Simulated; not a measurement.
# La6Ge6Br4, r2SCAN: a self-consistent calculation at fixed positions

Program: an electronic-structure code (development build), plane waves with its own PAW datasets. The cell is a slab in vacuum. It was generated, and needn't be a real material.

## Input

Lengths are in Å, energies in eV and positions fractional. Keys for the starting density, mixing and convergence are left out.

```yaml
crystal:
  lattice:
    - [4.236448, 0.0, 0.0]
    - [0.007642, -10.678721, 0.0]
    - [0.0, 0.0, 25.59843501]
  atoms:
    - { symbol: La, position: [0.426429, 0.915253, 0.50687562] }
    - { symbol: La, position: [0.914488, 0.239013, 0.61156627] }
    - { symbol: Ge, position: [0.938991, 0.762547, 0.44581582] }
    - { symbol: Ge, position: [0.422033, 0.392495, 0.66794845] }
    - { symbol: La, position: [0.413042, 0.848281, 0.36082606] }
    - { symbol: La, position: [0.438448, 0.195704, 0.40116526] }
    - { symbol: La, position: [0.93311, 0.595069, 0.65535456] }
    - { symbol: La, position: [0.40953, 0.552069, 0.46105506] }
    - { symbol: Ge, position: [0.928974, 0.6335, 0.36273254] }
    - { symbol: Ge, position: [0.915545, 0.413183, 0.39850647] }
    - { symbol: Br, position: [0.924135, 0.961252, 0.59126654] }
    - { symbol: Br, position: [0.415046, 0.195175, 0.52064504] }
    - { symbol: Ge, position: [0.900336, 0.990652, 0.42966843] }
    - { symbol: Ge, position: [0.921417, 0.042458, 0.33205155] }
    - { symbol: Br, position: [0.417188, 0.699236, 0.574211] }
    - { symbol: Br, position: [0.918196, 0.461679, 0.54366844] }
kpoints:
  mp_grid: { grid: [4, 2, 1], shift: [0.5, 0.5, 0.0] }
magnetization:
  spin_polarized: false
scf:
  occupations: { method: cold, width: 0.2248 }
  lower_state_search: "off"
hamiltonian:
  pseudopotentials: { kind: paw }
  xc: r2scan
efield:
  axis: 3
  dipole_correction: true
basis:
  ecutwfc: 500
```

## Result

- Free energy: -74592.8693 eV per cell, -4662.0543 eV per atom (its zero depends on the PAW datasets)
- Energy extrapolated to zero smearing: -74592.8785 eV per cell
- Valence electrons: 178
- k-points at the start of the run: 4
- Spin: not polarised

Electrons near each atom are the smooth valence density's integral over a sphere (radii in Å: La 1.40, Ge 1.40, Br 1.40). The spheres may overlap, only waves up to 11 Å⁻¹ are summed, and the values aren't ionic charges.

| Atom | Electrons |
|---|---|
| La 1 | 8.25 |
| La 2 | 8.17 |
| Ge 3 | 13.23 |
| Ge 4 | 12.92 |
| La 5 | 8.26 |
| La 6 | 8.20 |
| La 7 | 8.16 |
| La 8 | 8.20 |
| Ge 9 | 12.93 |
| Ge 10 | 12.96 |
| Br 11 | 6.19 |
| Br 12 | 6.20 |
| Ge 13 | 13.25 |
| Ge 14 | 12.90 |
| Br 15 | 6.20 |
| Br 16 | 6.20 |

Long-wave Fourier components of the smooth valence density, as the integral over the cell of the density times exp(-iG·r), in electrons:

| h k l | d, Å | Re | Im |
|---|---|---|---|
| 0 0 1 | 25.598 | -136 | -20.7 |
| 0 0 2 | 12.799 | 44.7 | 33.3 |
| 0 1 0 | 10.679 | -2.90 | 7.73 |
| 0 1 1 | 9.855 | 12.8 | -30.7 |
| 0 1 -1 | 9.855 | -13.8 | 12.9 |
| 0 0 3 | 8.533 | 30.5 | -33.0 |
| 0 1 2 | 8.200 | -9.30 | 30.4 |
| 0 1 -2 | 8.200 | 24.4 | -9.33 |
| 0 1 3 | 6.666 | -2.30 | -6.94 |
| 0 1 -3 | 6.666 | -21.8 | -12.2 |
| 0 0 4 | 6.400 | -48.3 | 21.2 |
| 0 1 4 | 5.489 | 9.62 | -13.9 |
| 0 1 -4 | 5.489 | 10.4 | 25.6 |
| 0 2 0 | 5.339 | 15.7 | 3.04 |

This state isn't known to be the ground state.
